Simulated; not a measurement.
# Pr4Cu4S8, PBE: a self-consistent calculation at fixed positions

Program: an electronic-structure code (development build), plane waves with its own PAW datasets. The cell is strained, with displaced atoms. It was generated, and needn't be a real material.

## Input

Lengths are in Å, energies in eV and positions fractional. Keys for the starting density, mixing and convergence are left out.

```yaml
crystal:
  lattice:
    - [6.531285, 0.017575, 0.022376]
    - [0.019365, 7.275931, 0.06267]
    - [-1.009953, 0.056112, 6.74884]
  atoms:
    - { symbol: Pr, position: [0.811569, 0.052009, 0.230358] }
    - { symbol: Pr, position: [0.186599, 0.559757, 0.267836] }
    - { symbol: Pr, position: [0.202655, 0.945201, 0.754417] }
    - { symbol: Pr, position: [0.79907, 0.427275, 0.734149] }
    - { symbol: Cu, position: [0.435048, 0.159561, 0.439038] }
    - { symbol: Cu, position: [0.573414, 0.649347, 0.075614] }
    - { symbol: Cu, position: [0.562935, 0.820437, 0.552871] }
    - { symbol: Cu, position: [0.38165, 0.360798, 0.93421] }
    - { symbol: S, position: [0.391475, 0.595764, 0.714338] }
    - { symbol: S, position: [0.585925, 0.129226, 0.737251] }
    - { symbol: S, position: [0.591928, 0.403293, 0.268795] }
    - { symbol: S, position: [0.380187, 0.91861, 0.217962] }
    - { symbol: S, position: [0.134019, 0.217255, 0.52024] }
    - { symbol: S, position: [0.950049, 0.729608, 0.047814] }
    - { symbol: S, position: [0.945838, 0.790942, 0.514142] }
    - { symbol: S, position: [0.079447, 0.238293, 0.980031] }
kpoints:
  mp_grid: { grid: [3, 3, 3], shift: [0.0, 0.0, 0.0] }
magnetization:
  spin_polarized: false
scf:
  occupations: { method: methfessel_paxton, width: 0.0959 }
  lower_state_search: "off"
hamiltonian:
  pseudopotentials: { kind: paw }
  xc: pbe
basis:
  ecutwfc: 420
```

## Result

- Free energy: -61470.4726 eV per cell, -3841.9045 eV per atom (its zero depends on the PAW datasets)
- Energy extrapolated to zero smearing: -61470.4610 eV per cell
- Valence electrons: 176
- k-points at the start of the run: 14
- Spin: not polarised

Electrons near each atom are the smooth valence density's integral over a sphere (radii in Å: Pr 1.40, Cu 1.40, S 1.32). The spheres may overlap, only waves up to 11 Å⁻¹ are summed, and the values aren't ionic charges.

| Atom | Electrons |
|---|---|
| Pr 1 | 10.38 |
| Pr 2 | 10.56 |
| Pr 3 | 10.61 |
| Pr 4 | 10.44 |
| Cu 5 | 19.08 |
| Cu 6 | 18.55 |
| Cu 7 | 18.47 |
| Cu 8 | 18.71 |
| S 9 | 5.43 |
| S 10 | 5.54 |
| S 11 | 5.45 |
| S 12 | 5.35 |
| S 13 | 5.55 |
| S 14 | 5.54 |
| S 15 | 5.50 |
| S 16 | 5.48 |

Long-wave Fourier components of the smooth valence density, as its integral over the cell times exp(-iG·r), in electrons:

| h k l | d, Å | Re | Im |
|---|---|---|---|
| 0 1 0 | 7.275 | -2.41 | -0.18 |
| 0 0 1 | 6.752 | -3.22 | -1.51 |
| 1 0 0 | 6.463 | -46.2 | -8.64 |
| 1 0 -1 | 5.048 | 1.46 | -3.12 |
| 0 1 1 | 4.992 | -26.8 | -1.69 |
| 0 1 -1 | 4.907 | -36.7 | -0.25 |
| 1 1 0 | 4.850 | -12.3 | -0.52 |
| 1 -1 0 | 4.813 | 20.0 | 1.51 |
| 1 0 1 | 4.364 | 9.79 | -1.41 |
| 1 -1 -1 | 4.160 | 16.7 | 5.29 |
| 1 1 -1 | 4.134 | 9.11 | 0.14 |
| 1 1 1 | 3.770 | 37.3 | 1.57 |
| 1 -1 1 | 3.715 | 37.5 | 5.17 |
| 0 2 0 | 3.638 | -12.6 | -2.22 |

This state isn't known to be the ground state.
